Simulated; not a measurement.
# Ir8Zr4, r2SCAN: a self-consistent calculation at fixed positions

Program: an electronic-structure code (development build), plane waves with its own PAW datasets. The cell is a known structure type with other elements put in, at an estimated volume. It was generated, and needn't be a real material.

## Input

Lengths are in Å, energies in eV and positions fractional. Keys for the starting density, mixing and convergence are left out.

```yaml
crystal:
  lattice:
    - [5.28013166, 0.0, 0.0]
    - [-2.64006533, 4.57273282, 0.0]
    - [0.0, 0.0, 8.67573708]
  atoms:
    - { symbol: Ir, position: [0.833, 0.666, 0.25] }
    - { symbol: Ir, position: [0.167, 0.833, 0.75] }
    - { symbol: Ir, position: [0.334, 0.167, 0.25] }
    - { symbol: Ir, position: [0.167, 0.334, 0.75] }
    - { symbol: Ir, position: [0.833, 0.167, 0.25] }
    - { symbol: Ir, position: [0.666, 0.833, 0.75] }
    - { symbol: Zr, position: [0.3333, 0.6667, 0.056] }
    - { symbol: Zr, position: [0.6666, 0.3333, 0.556] }
    - { symbol: Zr, position: [0.3333, 0.6667, 0.444] }
    - { symbol: Zr, position: [0.6667, 0.3334, 0.944] }
    - { symbol: Ir, position: [0.0, 0.0, 0.0] }
    - { symbol: Ir, position: [0.0, 0.0, 0.5] }
kpoints:
  mp_grid: { grid: [4, 4, 2], shift: [0.0, 0.0, 0.5] }
magnetization:
  spin_polarized: false
scf:
  occupations: { method: gaussian, width: 0.01 }
  lower_state_search: "off"
hamiltonian:
  pseudopotentials: { kind: paw }
  xc: r2scan
basis:
  ecutwfc: 500
```

## Result

- Free energy: -112378.3121 eV per cell, -9364.8593 eV per atom (its zero depends on the PAW datasets)
- Energy extrapolated to zero smearing: -112378.3112 eV per cell
- Valence electrons: 184
- k-points at the start of the run: 10
- Spin: not polarised

Electrons near each atom are the smooth valence density's integral over a sphere (radii in Å: Ir 1.40, Zr 1.40). The spheres may overlap, only waves up to 11 Å⁻¹ are summed, and the values aren't ionic charges.

| Atom | Electrons |
|---|---|
| Ir 1 | 16.17 |
| Ir 2 | 16.17 |
| Ir 3 | 16.17 |
| Ir 4 | 16.17 |
| Ir 5 | 16.17 |
| Ir 6 | 16.17 |
| Zr 7 | 9.87 |
| Zr 8 | 9.87 |
| Zr 9 | 9.87 |
| Zr 10 | 9.87 |
| Ir 11 | 16.15 |
| Ir 12 | 16.15 |

Long-wave Fourier components of the smooth valence density, as the integral over the cell of the density times exp(-iG·r), in electrons:

| h k l | d, Å | Re | Im |
|---|---|---|---|
| 0 1 0 | 4.573 | 22.8 | 0.00 |
| 1 0 0 | 4.573 | 22.8 | 0.00 |
| 1 -1 0 | 4.573 | 22.8 | -0.01 |
| 0 0 2 | 4.338 | -27.0 | 0.00 |
| 0 1 1 | 4.045 | -12.5 | 0.00 |
| 0 1 -1 | 4.045 | 12.5 | 0.00 |
| 1 0 1 | 4.045 | 12.5 | 0.00 |
| 1 0 -1 | 4.045 | -12.5 | 0.00 |
| 1 -1 1 | 4.045 | -12.5 | 0.00 |
| 1 -1 -1 | 4.045 | 12.5 | 0.00 |
| 0 1 2 | 3.147 | 1.22 | 0.00 |
| 0 1 -2 | 3.147 | 1.23 | 0.00 |
| 1 0 2 | 3.147 | 1.22 | 0.00 |
| 1 0 -2 | 3.147 | 1.23 | 0.00 |

This state isn't known to be the ground state.
